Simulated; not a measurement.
# O4TbBi2I, PBE: a self-consistent calculation at fixed positions

Program: an electronic-structure code (development build), plane waves with its own PAW datasets. The cell matches entry 1526545 of the Crystallography Open Database, at 0.999 times its volume per atom.

## Input

Lengths are in Å, energies in eV and positions fractional. Keys for the starting density, mixing and convergence are left out.

```yaml
crystal:
  lattice:
    - [3.912476, 0.0, 0.0]
    - [0.0, 3.912476, 0.0]
    - [0.0, 0.0, 9.57074]
  atoms:
    - { symbol: O, position: [0.5, 0.0, 0.855] }
    - { symbol: O, position: [0.0, 0.5, 0.855] }
    - { symbol: O, position: [0.5, 0.0, 0.145] }
    - { symbol: O, position: [0.0, 0.5, 0.145] }
    - { symbol: Tb, position: [0.0, 0.0, 0.0] }
    - { symbol: Bi, position: [0.5, 0.5, 0.7403] }
    - { symbol: Bi, position: [0.5, 0.5, 0.2597] }
    - { symbol: I, position: [0.0, 0.0, 0.5] }
kpoints:
  mp_grid: { grid: [5, 5, 2], shift: [0.5, 0.5, 0.0] }
magnetization:
  spin_polarized: false
scf:
  occupations: { method: fermi_dirac }
  lower_state_search: "off"
hamiltonian:
  pseudopotentials: { kind: paw }
  xc: pbe
basis:
  ecutwfc: 420
```

## Result

- Free energy: -44518.7805 eV per cell, -5564.8476 eV per atom (its zero depends on the PAW datasets)
- Energy extrapolated to zero smearing: -44518.4295 eV per cell
- Valence electrons: 90
- k-points at the start of the run: 12
- Spin: not polarised

Electrons near each atom are the smooth valence density's integral over a sphere (radii in Å: O 0.95, Tb 1.40, Bi 1.40, I 1.40). The spheres may overlap, only waves up to 11 Å⁻¹ are summed, and the values aren't ionic charges.

| Atom | Electrons |
|---|---|
| O 1 | 5.67 |
| O 2 | 5.67 |
| O 3 | 5.67 |
| O 4 | 5.67 |
| Tb 5 | 16.88 |
| Bi 6 | 12.73 |
| Bi 7 | 12.73 |
| I 8 | 15.13 |

Long-wave Fourier components of the smooth valence density, as its integral over the cell times exp(-iG·r), in electrons:

| h k l | d, Å | Re | Im |
|---|---|---|---|
| 0 0 1 | 9.571 | 14.5 | 0.00 |
| 0 0 2 | 4.785 | 1.20 | 0.00 |
| 0 1 0 | 3.913 | 6.47 | 0.00 |
| 1 0 0 | 3.913 | 6.47 | 0.00 |
| 0 1 1 | 3.622 | 2.76 | 0.00 |
| 0 1 -1 | 3.622 | 2.76 | 0.00 |
| 1 0 1 | 3.622 | 2.76 | 0.00 |
| 1 0 -1 | 3.622 | 2.76 | 0.00 |
| 0 0 3 | 3.190 | -12.6 | 0.00 |
| 0 1 2 | 3.029 | 37.7 | 0.00 |
| 0 1 -2 | 3.029 | 37.7 | 0.00 |
| 1 0 2 | 3.029 | 37.7 | 0.00 |
| 1 0 -2 | 3.029 | 37.7 | 0.00 |
| 1 1 0 | 2.767 | 17.5 | 0.00 |

This state isn't known to be the ground state.
